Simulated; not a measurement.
# Tm2Se2, r2SCAN +U: a self-consistent calculation at fixed positions

Program: an electronic-structure code (development build), plane waves with its own PAW datasets. The cell is a known structure type with other elements put in, at an estimated volume. It was generated, and needn't be a real material.

## Input

Lengths are in Å, energies in eV and positions fractional. Keys for the starting density, mixing and convergence are left out.

```yaml
crystal:
  lattice:
    - [5.9379146, 2.9689573, 2.9689573]
    - [2.9689573, 5.9379146, 2.9689573]
    - [2.9689573, 2.9689573, 5.9379146]
  atoms:
    - { symbol: Tm, position: [0.0, 0.0, 0.0], spin: 1.0 }
    - { symbol: Tm, position: [0.5, 0.5, 0.5], spin: -1.0 }
    - { symbol: Se, position: [0.25, 0.25, 0.25] }
    - { symbol: Se, position: [0.75, 0.75, 0.75] }
kpoints:
  mp_grid: { grid: [5, 5, 5], shift: [0.5, 0.5, 0.5] }
magnetization:
  spin_polarized: true
scf:
  occupations: { method: gaussian, width: 0.0298 }
  lower_state_search: "off"
hamiltonian:
  pseudopotentials: { kind: paw }
  xc: r2scan
  hubbard:
    projectors: all-electron-ortho-atomic
    sites: [{ species: Tm, l: f, u_eff: 4.2 }]
basis:
  ecutwfc: 500
```

## Result

- Free energy: -36809.9921 eV per cell, -9202.4980 eV per atom (its zero depends on the PAW datasets)
- Energy extrapolated to zero smearing: -36809.9920 eV per cell
- Valence electrons: 78
- k-points at the start of the run: 19
- Spin: collinear
- Total spin moment of the cell: about 2.0 μB

Electrons near each atom are the smooth valence density's integral over a sphere (radii in Å: Tm 1.40, Se 1.40). The spheres may overlap, only waves up to 11 Å⁻¹ are summed, and the values aren't ionic charges. The spin moments are the program's own, from other spheres that don't overlap.

| Atom | Electrons | Spin moment, μB |
|---|---|---|
| Tm 1 | 20.98 | 1.03 |
| Tm 2 | 20.98 | 1.03 |
| Se 3 | 15.25 | -0.01 |
| Se 4 | 15.25 | -0.01 |

Long-wave Fourier components of the smooth valence density, as its integral over the cell times exp(-iG·r), in electrons:

| h k l | d, Å | Re | Im |
|---|---|---|---|
| 1 0 1 | 3.428 | 10.2 | 0.00 |
| 0 1 1 | 3.428 | 10.2 | 0.00 |
| 2 2 2 | 3.428 | 10.3 | 0.00 |
| 1 1 0 | 3.428 | 10.2 | 0.00 |
| 1 1 2 | 2.969 | 53.4 | 0.00 |
| 1 2 1 | 2.969 | 53.4 | 0.00 |
| 2 1 1 | 2.969 | 53.4 | 0.00 |
| 0 1 -1 | 2.099 | 40.9 | 0.00 |
| 1 -1 0 | 2.099 | 40.9 | 0.00 |
| 2 3 3 | 2.099 | 40.9 | 0.00 |
| 3 2 3 | 2.099 | 40.9 | 0.00 |
| 3 3 2 | 2.099 | 40.9 | 0.00 |
| 1 0 -1 | 2.099 | 40.9 | 0.00 |
| 3 4 3 | 1.790 | 7.29 | 0.00 |

This state isn't known to be the ground state. An open f shell has many self-consistent states, and a run often ends in a higher one.
